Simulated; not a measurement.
# Ga2N2, a composed functional: a self-consistent calculation at fixed positions

Program: an electronic-structure code (development build), plane waves with its own PAW datasets. The cell is a known structure type with other elements put in, at an estimated volume, with no exact symmetry. It was generated, and needn't be a real material.

## Input

Lengths are in Å, energies in eV and positions fractional. Keys for the starting density, mixing and convergence are left out.

```yaml
crystal:
  lattice:
    - [1.51955129, 2.7719738, -0.0740045]
    - [-1.5914235, 2.81346901, -0.05315751]
    - [-0.03386556, -0.11926834, 5.23574528]
  atoms:
    - { symbol: Ga, position: [0.16746, 0.412934, 0.982721] }
    - { symbol: Ga, position: [0.64745, 0.682965, 0.51885] }
    - { symbol: "N", position: [0.324771, 0.361927, 0.405632] }
    - { symbol: "N", position: [0.629565, 0.687409, 0.850181] }
kpoints:
  mp_grid: { grid: [7, 7, 4], shift: [0.0, 0.0, 0.0] }
magnetization:
  spin_polarized: false
scf:
  occupations: { method: gaussian, width: 0.0937 }
  lower_state_search: "off"
hamiltonian:
  pseudopotentials: { kind: paw }
  xc: { exchange: { slater: 0.44, b88: 0.56 }, correlation: pbe }
basis:
  ecutwfc: 420
```

## Result

- Free energy: -8233.8319 eV per cell, -2058.4580 eV per atom (its zero depends on the PAW datasets)
- Energy extrapolated to zero smearing: -8233.8319 eV per cell
- Valence electrons: 36
- k-points at the start of the run: 99
- Spin: not polarised

Electrons near each atom are the smooth valence density's integral over a sphere (radii in Å: Ga 1.40, N 1.02). The spheres may overlap, only waves up to 11 Å⁻¹ are summed, and the values aren't ionic charges.

| Atom | Electrons |
|---|---|
| Ga 1 | 13.17 |
| Ga 2 | 13.52 |
| N 3 | 4.93 |
| N 4 | 5.33 |

Long-wave Fourier components of the smooth valence density, as its integral over the cell times exp(-iG·r), in electrons:

| h k l | d, Å | Re | Im |
|---|---|---|---|
| 0 0 1 | 5.231 | -1.12 | 3.63 |
| 1 1 0 | 2.790 | -14.4 | -3.40 |
| 0 1 0 | 2.748 | -14.2 | 3.96 |
| 1 0 0 | 2.686 | -4.53 | -1.00 |
| 0 0 2 | 2.616 | 16.5 | 5.65 |
| 1 1 -1 | 2.510 | -7.05 | 8.79 |
| 0 1 -1 | 2.443 | 1.07 | -7.06 |
| 1 0 -1 | 2.424 | 11.7 | -8.92 |
| 0 1 1 | 2.423 | -6.39 | -9.07 |
| 1 1 1 | 2.416 | 1.04 | 5.55 |
| 1 0 1 | 2.357 | 5.46 | -10.8 |
| 1 1 -2 | 1.953 | -7.08 | 0.64 |
| 1 0 -2 | 1.907 | -3.28 | -1.23 |
| 0 1 -2 | 1.904 | -10.3 | 3.85 |

This state isn't known to be the ground state.
